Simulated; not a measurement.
# In10Co2Ho2Li, PBE: a self-consistent calculation at fixed positions

Program: an electronic-structure code (development build), plane waves with its own PAW datasets. The cell is a crystal's, with a point defect. It was generated, and needn't be a real material.

## Input

Lengths are in Å, energies in eV and positions fractional. Keys for the starting density, mixing and convergence are left out.

```yaml
crystal:
  lattice:
    - [4.691314, -0.016816, -7.667532]
    - [-0.014365, 4.665693, 0.001503]
    - [4.685918, -0.011915, 7.664221]
  atoms:
    - { symbol: In, position: [0.361147, 0.515471, 0.65195] }
    - { symbol: In, position: [0.847647, 0.508777, 0.1456] }
    - { symbol: In, position: [0.092541, 0.996035, 0.402032] }
    - { symbol: In, position: [0.595515, 0.000723, 0.901927] }
    - { symbol: In, position: [0.14912, 0.492401, 0.85964] }
    - { symbol: In, position: [0.656916, 0.515158, 0.325019] }
    - { symbol: In, position: [0.418358, 0.024461, 0.104639] }
    - { symbol: In, position: [0.882268, 0.021124, 0.594129] }
    - { symbol: Co, position: [0.255336, 0.006778, 0.726984] }
    - { symbol: Co, position: [0.755151, 0.999967, 0.242976] }
    - { symbol: In, position: [0.260008, 0.506679, 0.270079] }
    - { symbol: In, position: [0.758965, 0.542341, 0.746805] }
    - { symbol: Ho, position: [0.986569, 0.009735, 0.987859] }
    - { symbol: Ho, position: [0.518849, 0.000866, 0.496003] }
    - { symbol: Li, position: [0.516912, 0.421614, 0.050074] }
kpoints:
  mp_grid: { grid: [3, 4, 3], shift: [0.0, 0.5, 0.0] }
magnetization:
  spin_polarized: false
scf:
  occupations: { method: fermi_dirac }
  lower_state_search: "off"
hamiltonian:
  pseudopotentials: { kind: paw }
  xc: pbe
basis:
  ecutwfc: 420
```

## Result

- Free energy: -89071.4508 eV per cell, -5938.0967 eV per atom (its zero depends on the PAW datasets)
- Energy extrapolated to zero smearing: -89070.7089 eV per cell
- Valence electrons: 209
- k-points at the start of the run: 18
- Spin: not polarised

Electrons near each atom are the smooth valence density's integral over a sphere (radii in Å: In 1.40, Co 1.39, Ho 1.40, Li 1.40). The spheres may overlap, only waves up to 11 Å⁻¹ are summed, and the values aren't ionic charges.

| Atom | Electrons |
|---|---|
| In 1 | 11.48 |
| In 2 | 11.53 |
| In 3 | 11.48 |
| In 4 | 11.54 |
| In 5 | 11.42 |
| In 6 | 11.60 |
| In 7 | 11.57 |
| In 8 | 11.47 |
| Co 9 | 16.43 |
| Co 10 | 16.61 |
| In 11 | 11.44 |
| In 12 | 11.49 |
| Ho 13 | 18.98 |
| Ho 14 | 19.00 |
| Li 15 | 3.36 |

Long-wave Fourier components of the smooth valence density, as its integral over the cell times exp(-iG·r), in electrons:

| h k l | d, Å | Re | Im |
|---|---|---|---|
| 1 0 0 | 8.002 | -4.50 | 7.55 |
| 0 0 1 | 7.997 | 1.24 | -1.65 |
| 1 0 -1 | 7.666 | -3.68 | 1.48 |
| 1 0 1 | 4.689 | 41.6 | 5.88 |
| 0 1 0 | 4.666 | 42.0 | -0.47 |
| 2 0 -1 | 4.489 | 9.07 | 2.87 |
| 1 0 -2 | 4.486 | -1.44 | -5.32 |
| 1 -1 0 | 4.040 | 4.10 | 4.71 |
| 0 1 -1 | 4.038 | -3.43 | -5.09 |
| 0 1 1 | 4.021 | -5.33 | -1.21 |
| 1 1 0 | 4.021 | -1.94 | 4.34 |
| 2 0 0 | 4.001 | -12.1 | 3.07 |
| 0 0 2 | 3.998 | -13.5 | -2.68 |
| 1 -1 -1 | 3.987 | -9.77 | -2.30 |

This state isn't known to be the ground state.
